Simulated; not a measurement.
# Ti4C2S2, a composed functional: a self-consistent calculation at fixed positions

Program: an electronic-structure code (development build), plane waves with its own PAW datasets. The cell is disordered. It was generated, and needn't be a real material.

## Input

Lengths are in Å, energies in eV and positions fractional. Keys for the starting density, mixing and convergence are left out.

```yaml
crystal:
  lattice:
    - [4.384109, 0.40739, 0.934474]
    - [0.524762, 5.387446, 0.446401]
    - [-0.121665, 0.622918, 4.330137]
  atoms:
    - { symbol: Ti, position: [0.645023, 0.819098, 0.442905] }
    - { symbol: Ti, position: [0.227407, 0.641588, 0.284854] }
    - { symbol: Ti, position: [0.908322, 0.462613, 0.994527] }
    - { symbol: Ti, position: [0.843283, 0.118905, 0.71028] }
    - { symbol: C, position: [0.50093, 0.288338, 0.159244] }
    - { symbol: C, position: [0.584689, 0.817168, 0.953545] }
    - { symbol: S, position: [0.203942, 0.083679, 0.254794] }
    - { symbol: S, position: [0.428212, 0.462258, 0.755028] }
kpoints:
  mp_grid: { grid: [4, 4, 4], shift: [0.5, 0.0, 0.5] }
magnetization:
  spin_polarized: false
scf:
  occupations: { method: gaussian, width: 0.0449 }
  lower_state_search: "off"
hamiltonian:
  pseudopotentials: { kind: paw }
  xc: { exchange: pbe, correlation: pbe }
basis:
  ecutwfc: 420
```

## Result

- Free energy: -12303.0161 eV per cell, -1537.8770 eV per atom (its zero depends on the PAW datasets)
- Energy extrapolated to zero smearing: -12303.0123 eV per cell
- Valence electrons: 68
- k-points at the start of the run: 32
- Spin: not polarised

Electrons near each atom are the smooth valence density's integral over a sphere (radii in Å: Ti 1.40, C 1.06, S 1.32). The spheres may overlap, only waves up to 11 Å⁻¹ are summed, and the values aren't ionic charges.

| Atom | Electrons |
|---|---|
| Ti 1 | 11.46 |
| Ti 2 | 11.56 |
| Ti 3 | 11.50 |
| Ti 4 | 11.24 |
| C 5 | 3.97 |
| C 6 | 3.78 |
| S 7 | 5.94 |
| S 8 | 5.96 |

Long-wave Fourier components of the smooth valence density, as its integral over the cell times exp(-iG·r), in electrons:

| h k l | d, Å | Re | Im |
|---|---|---|---|
| 0 1 0 | 5.225 | -4.39 | 4.30 |
| 1 0 0 | 4.357 | 0.29 | 7.03 |
| 0 0 1 | 4.218 | 0.86 | -4.65 |
| 1 1 0 | 3.658 | 0.02 | 0.05 |
| 0 1 1 | 3.635 | -0.46 | -3.68 |
| 1 0 1 | 3.295 | -7.70 | 2.88 |
| 1 1 1 | 3.210 | -1.74 | 0.57 |
| 1 -1 0 | 3.102 | -5.84 | 14.3 |
| 0 1 -1 | 3.016 | -19.5 | -11.6 |
| 1 0 -1 | 2.821 | 17.7 | -3.04 |
| 0 2 0 | 2.612 | 0.34 | -3.31 |
| 1 -1 -1 | 2.502 | -2.36 | -11.7 |
| 1 -1 1 | 2.496 | -11.3 | -5.47 |
| 1 1 -1 | 2.463 | -3.77 | -8.88 |

This state isn't known to be the ground state.
